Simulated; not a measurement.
# IrLiYb2, PBE0: a self-consistent calculation at fixed positions

Program: an electronic-structure code (development build), plane waves with its own PAW datasets. The cell is a known structure type with other elements put in, then strained and with its atoms displaced. It was generated, and needn't be a real material.

## Input

Lengths are in Å, energies in eV and positions fractional. Keys for the starting density, mixing and convergence are left out.

```yaml
crystal:
  lattice:
    - [0.024598, 3.258196, 3.254387]
    - [3.176468, 0.032005, 3.24698]
    - [3.170126, 3.244447, 0.038347]
  atoms:
    - { symbol: Ir, position: [0.010579, 0.007005, 0.994777], spin: 1.0 }
    - { symbol: Li, position: [0.498865, 0.49231, 0.494038] }
    - { symbol: Yb, position: [0.255373, 0.248813, 0.253315], spin: -1.0 }
    - { symbol: Yb, position: [0.745039, 0.74284, 0.759876], spin: -1.0 }
kpoints:
  mp_grid: { grid: [5, 5, 5], shift: [0, 0, 0] }
magnetization:
  spin_polarized: true
scf:
  occupations: { method: methfessel_paxton, width: 0.1192 }
hamiltonian:
  pseudopotentials: { kind: paw }
  xc: pbe0
basis:
  ecutwfc: 420
```

## Result

- Free energy: -39722.2379 eV per cell, -9930.5595 eV per atom (its zero depends on the PAW datasets)
- Energy extrapolated to zero smearing: -39722.2380 eV per cell
- Valence electrons: 68
- k-points at the start of the run: 63
- Spin: collinear
- Total spin moment of the cell: about -0.8 μB

Electrons near each atom are the smooth valence density's integral over a sphere (radii in Å: Ir 1.40, Li 1.40, Yb 1.40). The spheres may overlap, only waves up to 11 Å⁻¹ are summed, and the values aren't ionic charges. The spin moments are the program's own, from other spheres that don't overlap.

| Atom | Electrons | Spin moment, μB |
|---|---|---|
| Ir 1 | 16.31 | 0.01 |
| Li 2 | 3.13 | 0.02 |
| Yb 3 | 22.53 | 0.03 |
| Yb 4 | 22.23 | -0.97 |

Long-wave Fourier components of the smooth valence density, as its integral over the cell times exp(-iG·r), in electrons:

| h k l | d, Å | Re | Im |
|---|---|---|---|
| 1 1 1 | 3.741 | 11.0 | -0.91 |
| 1 0 0 | 3.703 | 8.64 | -1.07 |
| 0 1 0 | 3.693 | 9.15 | -0.91 |
| 0 0 1 | 3.683 | 10.6 | 0.03 |
| 1 0 1 | 3.235 | -21.5 | 1.19 |
| 1 1 0 | 3.231 | -21.5 | -1.93 |
| 0 1 1 | 3.161 | -21.3 | 0.56 |
| 2 1 1 | 2.302 | 35.7 | -1.38 |
| 1 2 1 | 2.271 | 35.2 | -0.39 |
| 0 1 -1 | 2.270 | 35.2 | 1.27 |
| 1 1 2 | 2.267 | 35.2 | -1.66 |
| 1 -1 0 | 2.255 | 35.0 | -0.95 |
| 1 0 -1 | 2.249 | 34.9 | 0.31 |
| 2 1 2 | 1.959 | 2.90 | -0.98 |

This state isn't known to be the ground state.
